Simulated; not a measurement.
# SrNb3O6, r2SCAN: a self-consistent calculation at fixed positions

Program: an electronic-structure code (development build), plane waves with its own PAW datasets. The cell is a known structure type with other elements put in, then strained and with its atoms displaced. It was generated, and needn't be a real material.

## Input

Lengths are in Å, energies in eV and positions fractional. Keys for the starting density, mixing and convergence are left out.

```yaml
crystal:
  lattice:
    - [5.765848, 3.338292, 1.164165]
    - [-5.784754, 3.370699, 1.165128]
    - [0.018612, -6.716979, 1.187278]
  atoms:
    - { symbol: Sr, position: [0.768841, 0.755077, 0.762744] }
    - { symbol: Nb, position: [0.25825, 0.240187, 0.766032] }
    - { symbol: Nb, position: [0.847832, 0.303452, 0.325334] }
    - { symbol: Nb, position: [0.315856, 0.82795, 0.32771] }
    - { symbol: O, position: [0.026909, 0.752624, 0.527392] }
    - { symbol: O, position: [0.523666, 0.997321, 0.74749] }
    - { symbol: O, position: [0.742716, 0.490707, 0.975843] }
    - { symbol: O, position: [0.536765, 0.721748, 0.992727] }
    - { symbol: O, position: [0.73022, 0.98016, 0.495669] }
    - { symbol: O, position: [0.028024, 0.555645, 0.770656] }
kpoints:
  mp_grid: { grid: [5, 5, 5], shift: [0.5, 0.0, 0.0] }
magnetization:
  spin_polarized: false
scf:
  occupations: { method: fermi_dirac }
  lower_state_search: "off"
hamiltonian:
  pseudopotentials: { kind: paw }
  xc: r2scan
total_charge: -1
basis:
  ecutwfc: 500
```

## Result

- Free energy: -20645.5497 eV per cell, -2064.5550 eV per atom (its zero depends on the PAW datasets)
- Energy extrapolated to zero smearing: -20645.4539 eV per cell
- Valence electrons: 86
- k-points at the start of the run: 63
- Spin: not polarised

Electrons near each atom are the smooth valence density's integral over a sphere (radii in Å: Sr 1.40, Nb 1.40, O 0.95). The spheres may overlap, only waves up to 11 Å⁻¹ are summed, and the values aren't ionic charges.

| Atom | Electrons |
|---|---|
| Sr 1 | 8.13 |
| Nb 2 | 11.61 |
| Nb 3 | 11.54 |
| Nb 4 | 11.86 |
| O 5 | 5.79 |
| O 6 | 5.82 |
| O 7 | 5.76 |
| O 8 | 5.75 |
| O 9 | 5.79 |
| O 10 | 5.77 |

Long-wave Fourier components of the smooth valence density, as its integral over the cell times exp(-iG·r), in electrons:

| h k l | d, Å | Re | Im |
|---|---|---|---|
| 0 1 -1 | 5.819 | -12.5 | 0.01 |
| 1 0 -1 | 5.791 | -11.9 | 2.90 |
| 1 -1 0 | 5.775 | -12.1 | -0.19 |
| 1 1 -2 | 3.357 | 3.47 | -1.04 |
| 1 -2 1 | 3.348 | 3.65 | 0.72 |
| 2 -1 -1 | 3.332 | 2.07 | -3.03 |
| 0 0 1 | 3.325 | -5.20 | 10.5 |
| 0 1 0 | 3.317 | 1.09 | 8.75 |
| 1 0 0 | 3.315 | 0.80 | 6.61 |
| 0 2 -2 | 2.909 | 14.9 | 3.63 |
| 2 0 -2 | 2.895 | 14.1 | -0.85 |
| 2 -2 0 | 2.888 | 14.5 | 0.09 |
| 1 -1 1 | 2.883 | 12.4 | 12.0 |
| 1 -1 -1 | 2.879 | 5.12 | -14.4 |

This state isn't known to be the ground state.
